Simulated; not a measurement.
# Pd3Tl3Ce3, PBE: a self-consistent calculation at fixed positions

Program: an electronic-structure code (development build), plane waves with its own PAW datasets. The cell matches entry 1524360 of the Crystallography Open Database, at 1.017 times its volume per atom.

## Input

Lengths are in Å, energies in eV and positions fractional. Keys for the starting density, mixing and convergence are left out.

```yaml
crystal:
  lattice:
    - [7.883056, 0.0, 0.0]
    - [-3.941528, 6.826928, 0.0]
    - [0.0, 0.0, 3.984764]
  atoms:
    - { symbol: Pd, position: [0.0, 0.0, 0.5] }
    - { symbol: Tl, position: [0.245, 0.0, 0.0] }
    - { symbol: Tl, position: [0.755, 0.755, 0.0] }
    - { symbol: Tl, position: [0.0, 0.245, 0.0] }
    - { symbol: Pd, position: [0.3333, 0.6667, 0.0] }
    - { symbol: Pd, position: [0.6667, 0.3333, 0.0] }
    - { symbol: Ce, position: [0.585, 0.0, 0.5] }
    - { symbol: Ce, position: [0.415, 0.415, 0.5] }
    - { symbol: Ce, position: [0.0, 0.585, 0.5] }
kpoints:
  mp_grid: { grid: [3, 3, 5], shift: [0.0, 0.0, 0.5] }
magnetization:
  spin_polarized: false
scf:
  occupations: { method: fermi_dirac }
  lower_state_search: "off"
hamiltonian:
  pseudopotentials: { kind: paw }
  xc: pbe
basis:
  ecutwfc: 420
```

## Result

- Free energy: -74983.0267 eV per cell, -8331.4474 eV per atom (its zero depends on the PAW datasets)
- Energy extrapolated to zero smearing: -74982.6684 eV per cell
- Valence electrons: 129
- k-points at the start of the run: 12
- Spin: not polarised

Electrons near each atom are the smooth valence density's integral over a sphere (radii in Å: Pd 1.40, Tl 1.40, Ce 1.40). The spheres may overlap, only waves up to 11 Å⁻¹ are summed, and the values aren't ionic charges.

| Atom | Electrons |
|---|---|
| Pd 1 | 17.39 |
| Tl 2 | 11.43 |
| Tl 3 | 11.43 |
| Tl 4 | 11.43 |
| Pd 5 | 17.28 |
| Pd 6 | 17.28 |
| Ce 7 | 9.30 |
| Ce 8 | 9.30 |
| Ce 9 | 9.30 |

Long-wave Fourier components of the smooth valence density, as its integral over the cell times exp(-iG·r), in electrons:

| h k l | d, Å | Re | Im |
|---|---|---|---|
| 0 1 0 | 6.827 | 5.03 | 0.00 |
| 1 0 0 | 6.827 | 5.03 | 0.00 |
| 1 -1 0 | 6.827 | 5.01 | 0.00 |
| 0 0 1 | 3.985 | 20.6 | 0.00 |
| 1 1 0 | 3.942 | 25.2 | -4.59 |
| 1 -2 0 | 3.942 | 25.2 | -4.59 |
| 2 -1 0 | 3.942 | 25.2 | 4.59 |
| 0 1 1 | 3.441 | -13.3 | 0.00 |
| 0 1 -1 | 3.441 | -13.3 | 0.00 |
| 1 0 1 | 3.441 | -13.3 | 0.00 |
| 1 0 -1 | 3.441 | -13.3 | 0.00 |
| 1 -1 1 | 3.441 | -13.4 | 0.00 |
| 1 -1 -1 | 3.441 | -13.4 | 0.00 |
| 0 2 0 | 3.413 | 3.02 | 0.00 |

This state isn't known to be the ground state.
